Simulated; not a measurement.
# Sb4S4As4, r2SCAN: a self-consistent calculation at fixed positions

Program: an electronic-structure code (development build), plane waves with its own PAW datasets. The cell is a known structure type with other elements put in, at an estimated volume, with no exact symmetry. It was generated, and needn't be a real material.

## Input

Lengths are in Å, energies in eV and positions fractional. Keys for the starting density, mixing and convergence are left out.

```yaml
crystal:
  lattice:
    - [7.6136923, -0.07937475, -0.08361569]
    - [-0.09600185, 9.13043703, -0.1199452]
    - [-0.04180784, -0.0495861, 3.77759329]
  atoms:
    - { symbol: Sb, position: [0.134836, 0.139005, 0.297338] }
    - { symbol: Sb, position: [0.858585, 0.866404, 0.721594] }
    - { symbol: Sb, position: [0.647672, 0.371615, 0.223563] }
    - { symbol: Sb, position: [0.352112, 0.648285, 0.779588] }
    - { symbol: S, position: [0.789703, 0.028517, 0.26648] }
    - { symbol: S, position: [0.20247, 0.959444, 0.75267] }
    - { symbol: S, position: [0.29831, 0.450992, 0.222172] }
    - { symbol: S, position: [0.708685, 0.531091, 0.745679] }
    - { symbol: As, position: [0.468597, 0.824483, 0.254038] }
    - { symbol: As, position: [0.515043, 0.175751, 0.748974] }
    - { symbol: As, position: [0.97402, 0.679122, 0.248989] }
    - { symbol: As, position: [0.009172, 0.319085, 0.723539] }
kpoints:
  mp_grid: { grid: [3, 2, 5], shift: [0.5, 0.5, 0.0] }
magnetization:
  spin_polarized: false
scf:
  occupations: { method: fermi_dirac }
  lower_state_search: "off"
hamiltonian:
  pseudopotentials: { kind: paw }
  xc: r2scan
basis:
  ecutwfc: 500
```

## Result

- Free energy: -49071.3859 eV per cell, -4089.2822 eV per atom (its zero depends on the PAW datasets)
- Energy extrapolated to zero smearing: -49071.2353 eV per cell
- Valence electrons: 144
- k-points at the start of the run: 15
- Spin: not polarised

Electrons near each atom are the smooth valence density's integral over a sphere (radii in Å: Sb 1.40, S 1.32, As 1.40). The spheres may overlap, only waves up to 11 Å⁻¹ are summed, and the values aren't ionic charges.

| Atom | Electrons |
|---|---|
| Sb 1 | 13.11 |
| Sb 2 | 13.15 |
| Sb 3 | 13.13 |
| Sb 4 | 13.07 |
| S 5 | 5.39 |
| S 6 | 5.33 |
| S 7 | 5.26 |
| S 8 | 5.41 |
| As 9 | 13.95 |
| As 10 | 13.81 |
| As 11 | 13.86 |
| As 12 | 13.90 |

Long-wave Fourier components of the smooth valence density, as its integral over the cell times exp(-iG·r), in electrons:

| h k l | d, Å | Re | Im |
|---|---|---|---|
| 0 1 0 | 9.127 | 1.09 | 0.54 |
| 1 0 0 | 7.611 | 1.32 | 0.50 |
| 1 -1 0 | 5.908 | 1.14 | -0.98 |
| 1 1 0 | 5.785 | 3.80 | -2.49 |
| 0 2 0 | 4.563 | -22.8 | 1.82 |
| 1 -2 0 | 3.951 | 20.7 | 3.75 |
| 1 2 0 | 3.877 | -22.3 | 2.61 |
| 2 0 0 | 3.805 | 22.7 | 4.45 |
| 0 0 1 | 3.776 | -3.23 | 0.14 |
| 2 -1 0 | 3.539 | 39.5 | 2.46 |
| 0 1 -1 | 3.522 | -12.4 | 1.29 |
| 2 1 0 | 3.486 | -35.7 | -1.18 |
| 0 1 1 | 3.457 | 1.75 | 3.89 |
| 1 0 -1 | 3.413 | -6.78 | -0.19 |

This state isn't known to be the ground state.
